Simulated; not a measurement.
# Cd2Yb4Se8, PBE: a self-consistent calculation at fixed positions

Program: an electronic-structure code (development build), plane waves with its own PAW datasets. The cell is strained, with displaced atoms. It was generated, and needn't be a real material.

## Input

Lengths are in Å, energies in eV and positions fractional. Keys for the starting density, mixing and convergence are left out.

```yaml
crystal:
  lattice:
    - [-0.024449, 5.802416, 5.819774]
    - [5.740454, 0.025112, 5.770213]
    - [5.786026, 5.798427, -0.02046]
  atoms:
    - { symbol: Cd, position: [0.987656, 0.000842, 0.013496] }
    - { symbol: Cd, position: [0.244478, 0.2143, 0.285671] }
    - { symbol: Yb, position: [0.618669, 0.612455, 0.646618], spin: 1.0 }
    - { symbol: Yb, position: [0.122955, 0.641274, 0.623358], spin: 1.0 }
    - { symbol: Yb, position: [0.632498, 0.611775, 0.118352], spin: 1.0 }
    - { symbol: Yb, position: [0.637262, 0.115576, 0.630779], spin: 1.0 }
    - { symbol: Se, position: [0.361319, 0.36313, 0.398364] }
    - { symbol: Se, position: [0.401654, 0.863093, 0.853735] }
    - { symbol: Se, position: [0.377215, 0.362444, 0.857628] }
    - { symbol: Se, position: [0.855757, 0.373107, 0.896469] }
    - { symbol: Se, position: [0.887222, 0.372094, 0.371089] }
    - { symbol: Se, position: [0.873925, 0.883289, 0.87427] }
    - { symbol: Se, position: [0.390659, 0.857987, 0.351838] }
    - { symbol: Se, position: [0.84467, 0.911731, 0.38071] }
kpoints:
  mp_grid: { grid: [3, 3, 3], shift: [0.5, 0.0, 0.5] }
magnetization:
  spin_polarized: true
scf:
  occupations: { method: fermi_dirac }
hamiltonian:
  pseudopotentials: { kind: paw }
  xc: pbe
basis:
  ecutwfc: 420
```

## Result

- Free energy: -115457.6969 eV per cell, -8246.9784 eV per atom (its zero depends on the PAW datasets)
- Energy extrapolated to zero smearing: -115457.3281 eV per cell
- Valence electrons: 264
- k-points at the start of the run: 14
- Spin: collinear, with every site's spin moment under 0.01 μB

Electrons near each atom are the smooth valence density's integral over a sphere (radii in Å: Cd 1.40, Yb 1.40, Se 1.40). The spheres may overlap, only waves up to 11 Å⁻¹ are summed, and the values aren't ionic charges.

| Atom | Electrons |
|---|---|
| Cd 1 | 18.85 |
| Cd 2 | 18.91 |
| Yb 3 | 21.97 |
| Yb 4 | 21.92 |
| Yb 5 | 21.98 |
| Yb 6 | 22.04 |
| Se 7 | 15.04 |
| Se 8 | 15.09 |
| Se 9 | 15.04 |
| Se 10 | 15.15 |
| Se 11 | 15.09 |
| Se 12 | 15.12 |
| Se 13 | 15.17 |
| Se 14 | 15.12 |

Long-wave Fourier components of the smooth valence density, as its integral over the cell times exp(-iG·r), in electrons:

| h k l | d, Å | Re | Im |
|---|---|---|---|
| 1 0 0 | 6.715 | -15.0 | 19.8 |
| 0 0 1 | 6.709 | -14.7 | 15.8 |
| 1 1 1 | 6.677 | -16.3 | -15.2 |
| 0 1 0 | 6.639 | -5.74 | 9.44 |
| 1 1 0 | 5.805 | 3.91 | -3.18 |
| 1 0 1 | 5.788 | -1.91 | 3.59 |
| 0 1 1 | 5.775 | -7.48 | -0.67 |
| 1 0 -1 | 4.119 | 30.5 | 17.8 |
| 2 1 1 | 4.109 | 31.2 | 9.07 |
| 1 1 2 | 4.096 | 31.2 | -2.74 |
| 0 1 -1 | 4.088 | 29.3 | 10.2 |
| 1 -1 0 | 4.081 | 30.8 | 6.06 |
| 1 2 1 | 4.069 | 29.8 | -0.66 |
| 2 1 0 | 3.513 | 38.5 | 49.1 |

This state isn't known to be the ground state.
